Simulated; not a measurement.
# Ba2Ti2O6, r2SCAN +U: a self-consistent calculation at fixed positions

Program: an electronic-structure code (development build), plane waves with its own PAW datasets. The cell matches entry 1513252 of the Crystallography Open Database, at 1.043 times its volume per atom.

## Input

Lengths are in Å, energies in eV and positions fractional. Keys for the starting density, mixing and convergence are left out.

```yaml
crystal:
  lattice:
    - [4.04709799, 0.0, 0.0]
    - [0.0, 4.04709799, 0.0]
    - [0.0, 0.0, 8.19703415]
  atoms:
    - { symbol: Ba, position: [0.0, 0.0, 0.0] }
    - { symbol: Ba, position: [0.0, 0.0, 0.5] }
    - { symbol: Ti, position: [0.5, 0.5, 0.238] }
    - { symbol: Ti, position: [0.5, 0.5, 0.738] }
    - { symbol: O, position: [0.5, 0.5, 0.0215] }
    - { symbol: O, position: [0.5, 0.5, 0.5215] }
    - { symbol: O, position: [0.0, 0.5, 0.2665] }
    - { symbol: O, position: [0.0, 0.5, 0.7665] }
    - { symbol: O, position: [0.5, 0.0, 0.2665] }
    - { symbol: O, position: [0.5, 0.0, 0.7665] }
kpoints:
  mp_grid: { grid: [5, 5, 3], shift: [0.0, 0.0, 0.5] }
magnetization:
  spin_polarized: true
scf:
  occupations: { method: fermi_dirac }
hamiltonian:
  pseudopotentials: { kind: paw }
  xc: r2scan
  hubbard:
    projectors: all-electron-ortho-atomic
    sites:
      - { species: Ti, l: d, u_eff: 1.82 }
      - { species: O, l: p, u_eff: 4.95 }
basis:
  ecutwfc: 500
```

## Result

- Free energy: -20353.9465 eV per cell, -2035.3946 eV per atom (its zero depends on the PAW datasets)
- Energy extrapolated to zero smearing: -20353.9465 eV per cell
- Valence electrons: 80
- k-points at the start of the run: 12
- Spin: collinear, with every site's spin moment under 0.01 μB

Electrons near each atom are the smooth valence density's integral over a sphere (radii in Å: Ba 1.40, Ti 1.40, O 0.95). The spheres may overlap, only waves up to 11 Å⁻¹ are summed, and the values aren't ionic charges.

| Atom | Electrons |
|---|---|
| Ba 1 | 7.39 |
| Ba 2 | 7.39 |
| Ti 3 | 11.54 |
| Ti 4 | 11.54 |
| O 5 | 5.83 |
| O 6 | 5.83 |
| O 7 | 5.79 |
| O 8 | 5.79 |
| O 9 | 5.79 |
| O 10 | 5.79 |

Long-wave Fourier components of the smooth valence density, as its integral over the cell times exp(-iG·r), in electrons:

| h k l | d, Å | Re | Im |
|---|---|---|---|
| 0 0 2 | 4.098 | -16.8 | -1.07 |
| 0 1 0 | 4.047 | -16.9 | 0.00 |
| 1 0 0 | 4.047 | -16.9 | 0.00 |
| 0 1 2 | 2.880 | 11.1 | 4.51 |
| 0 1 -2 | 2.880 | 11.1 | -4.51 |
| 1 0 2 | 2.880 | 11.1 | 4.51 |
| 1 0 -2 | 2.880 | 11.1 | -4.51 |
| 1 1 0 | 2.862 | 10.8 | 0.00 |
| 1 -1 0 | 2.862 | 10.8 | 0.00 |
| 1 1 2 | 2.346 | 14.5 | -6.89 |
| 1 1 -2 | 2.346 | 14.5 | 6.89 |
| 1 -1 2 | 2.346 | 14.5 | -6.89 |
| 1 -1 -2 | 2.346 | 14.5 | 6.89 |
| 0 0 4 | 2.049 | 28.5 | -5.64 |

This state isn't known to be the ground state.
